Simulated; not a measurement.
# KLu, a composed functional: a self-consistent calculation at fixed positions

Program: an electronic-structure code (development build), plane waves with its own PAW datasets. The cell is a known structure type with other elements put in, then strained and with its atoms displaced. It was generated, and needn't be a real material.

## Input

Lengths are in Å, energies in eV and positions fractional. Keys for the starting density, mixing and convergence are left out.

```yaml
crystal:
  lattice:
    - [3.889167, -0.000893, -0.000471]
    - [-0.000893, 3.890335, -0.003367]
    - [-0.000471, -0.003367, 3.892742]
  atoms:
    - { symbol: K, position: [0.009813, 0.97916, 0.99563] }
    - { symbol: Lu, position: [0.600667, 0.449262, 0.479859] }
kpoints:
  mp_grid: { grid: [5, 5, 5], shift: [0.5, 0.0, 0.0] }
magnetization:
  spin_polarized: false
scf:
  occupations: { method: fermi_dirac }
  lower_state_search: "off"
hamiltonian:
  pseudopotentials: { kind: paw }
  xc: { exchange: { rpw86: 0.43, slater: 0.57 }, correlation: pbesol }
basis:
  ecutwfc: 420
```

## Result

- Free energy: -16104.0273 eV per cell, -8052.0137 eV per atom (its zero depends on the PAW datasets)
- Energy extrapolated to zero smearing: -16103.9898 eV per cell
- Valence electrons: 34
- k-points at the start of the run: 63
- Spin: not polarised

Electrons near each atom are the smooth valence density's integral over a sphere (radii in Å: K 1.40, Lu 1.40). The spheres may overlap, only waves up to 11 Å⁻¹ are summed, and the values aren't ionic charges.

| Atom | Electrons |
|---|---|
| K 1 | 8.03 |
| Lu 2 | 22.84 |

Long-wave Fourier components of the smooth valence density, as its integral over the cell times exp(-iG·r), in electrons:

| h k l | d, Å | Re | Im |
|---|---|---|---|
| 0 0 1 | 3.893 | -13.2 | -2.28 |
| 0 1 0 | 3.890 | -12.4 | -5.29 |
| 1 0 0 | 3.889 | -9.61 | 11.1 |
| 0 1 -1 | 2.754 | 20.5 | 3.58 |
| 1 0 -1 | 2.752 | 16.3 | -11.6 |
| 1 -1 0 | 2.751 | 13.9 | -14.1 |
| 1 0 1 | 2.751 | 18.8 | -8.03 |
| 1 1 0 | 2.750 | 20.0 | -4.70 |
| 0 1 1 | 2.749 | 19.1 | 7.71 |
| 1 -1 1 | 2.248 | -5.95 | 9.69 |
| 1 1 -1 | 2.248 | -9.07 | 6.12 |
| 1 -1 -1 | 2.246 | -3.11 | 11.5 |
| 1 1 1 | 2.244 | -10.2 | 2.95 |
| 0 0 2 | 1.946 | 14.7 | 3.24 |

This state isn't known to be the ground state.
